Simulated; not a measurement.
# OSr, r2SCAN: a self-consistent calculation at fixed positions

Program: an electronic-structure code (development build), plane waves with its own PAW datasets. The system is an isolated atom, molecule or cluster in a periodic box.

## Input

Lengths are in Å, energies in eV and positions fractional. Keys for the starting density, mixing and convergence are left out.

```yaml
crystal:
  lattice:
    - [11.262861, 0.0, 0.0]
    - [0.0, 12.211413, 0.0]
    - [0.0, 0.0, 9.988239]
  atoms:
    - { symbol: O, position: [0.312311, 0.322672, 0.013649] }
    - { symbol: Sr, position: [0.271923, 0.580622, 0.931026] }
kpoints:
  mp_grid: { grid: [1, 1, 1], shift: [0.0, 0.0, 0.0] }
magnetization:
  spin_polarized: false
scf:
  occupations: { method: fermi_dirac }
  lower_state_search: "off"
hamiltonian:
  pseudopotentials: { kind: paw }
  xc: r2scan
basis:
  ecutwfc: 500
```

## Result

- Free energy: -4117.2276 eV per cell, -2058.6138 eV per atom (its zero depends on the PAW datasets)
- Energy extrapolated to zero smearing: -4117.0708 eV per cell
- Valence electrons: 16
- k-points at the start of the run: 1
- Spin: not polarised

Electrons near each atom are the smooth valence density's integral over a sphere (radii in Å: O 0.95, Sr 1.40). The spheres may overlap, only waves up to 11 Å⁻¹ are summed, and the values aren't ionic charges.

| Atom | Electrons |
|---|---|
| O 1 | 5.25 |
| Sr 2 | 7.83 |

Long-wave Fourier components of the smooth valence density, as its integral over the cell times exp(-iG·r), in electrons:

| h k l | d, Å | Re | Im |
|---|---|---|---|
| 0 1 0 | 12.211 | -10.5 | -1.54 |
| 1 0 0 | 11.263 | -3.65 | -14.6 |
| 0 0 1 | 9.988 | 14.1 | 3.05 |
| 1 1 0 | 8.279 | 0.81 | 11.3 |
| 1 -1 0 | 8.279 | 3.28 | 8.05 |
| 0 1 1 | 7.731 | -11.3 | -4.72 |
| 0 1 -1 | 7.731 | -6.98 | 0.70 |
| 1 0 1 | 7.473 | -0.49 | -13.2 |
| 1 0 -1 | 7.473 | -6.21 | -12.7 |
| 1 1 1 | 6.374 | -1.97 | 12.3 |
| 1 1 -1 | 6.374 | 2.36 | 7.77 |
| 1 -1 1 | 6.374 | 0.57 | 5.14 |
| 1 -1 -1 | 6.374 | 6.44 | 8.55 |
| 0 2 0 | 6.106 | 0.22 | -1.55 |

This state isn't known to be the ground state.
